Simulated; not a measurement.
# O2Cs2Cu2, PBE +U: a self-consistent calculation at fixed positions

Program: an electronic-structure code (development build), plane waves with its own PAW datasets. The cell matches entry 1536681 of the Crystallography Open Database, at 0.979 times its volume per atom.

## Input

Lengths are in Å, energies in eV and positions fractional. Keys for the starting density, mixing and convergence are left out.

```yaml
crystal:
  lattice:
    - [-5.04999062, 0.0, 0.0]
    - [0.0, -5.08275698, 2.92861725]
    - [0.0, 5.08275698, 2.92861725]
  atoms:
    - { symbol: O, position: [0.75, 0.1337, 0.8679] }
    - { symbol: O, position: [0.25, 0.8679, 0.1337] }
    - { symbol: Cs, position: [0.75, 0.6725, 0.3275] }
    - { symbol: Cs, position: [0.25, 0.3275, 0.6725] }
    - { symbol: Cu, position: [0.0, 0.0062, 0.0062] }
    - { symbol: Cu, position: [0.5, 0.0062, 0.0062] }
kpoints:
  mp_grid: { grid: [4, 4, 4], shift: [0.0, 0.0, 0.0] }
magnetization:
  spin_polarized: true
scf:
  occupations: { method: methfessel_paxton, width: 0.1475 }
hamiltonian:
  pseudopotentials: { kind: paw }
  xc: pbe
  hubbard:
    projectors: all-electron-ortho-atomic
    sites: [{ species: Cu, l: d, u_eff: 1.33 }]
basis:
  ecutwfc: 420
```

## Result

- Free energy: -25727.0756 eV per cell, -4287.8459 eV per atom (its zero depends on the PAW datasets)
- Energy extrapolated to zero smearing: -25727.0756 eV per cell
- Valence electrons: 68
- k-points at the start of the run: 21
- Spin: collinear, with every site's spin moment under 0.01 μB

Electrons near each atom are the smooth valence density's integral over a sphere (radii in Å: O 0.95, Cs 1.40, Cu 1.40). The spheres may overlap, only waves up to 11 Å⁻¹ are summed, and the values aren't ionic charges.

| Atom | Electrons |
|---|---|
| O 1 | 5.63 |
| O 2 | 5.63 |
| Cs 3 | 6.68 |
| Cs 4 | 6.68 |
| Cu 5 | 19.10 |
| Cu 6 | 19.10 |

Long-wave Fourier components of the smooth valence density, as the integral over the cell of the density times exp(-iG·r), in electrons:

| h k l | d, Å | Re | Im |
|---|---|---|---|
| 0 1 -1 | 5.083 | 26.4 | 0.00 |
| 0 0 1 | 5.075 | 36.3 | -1.38 |
| 0 1 0 | 5.075 | 36.3 | -1.38 |
| 1 1 -1 | 3.582 | 16.7 | 0.00 |
| 1 -1 1 | 3.582 | -16.7 | 0.00 |
| 1 0 1 | 3.580 | -0.20 | 0.03 |
| 1 0 -1 | 3.580 | 0.20 | 0.03 |
| 1 1 0 | 3.580 | 0.20 | -0.03 |
| 1 -1 0 | 3.580 | -0.20 | -0.03 |
| 0 1 -2 | 2.933 | 27.2 | 1.09 |
| 0 2 -1 | 2.933 | 27.2 | -1.09 |
| 0 1 1 | 2.929 | 43.1 | -2.33 |
| 0 2 -2 | 2.541 | 17.5 | 0.00 |
| 0 0 2 | 2.538 | 23.5 | -2.07 |

This state isn't known to be the ground state.
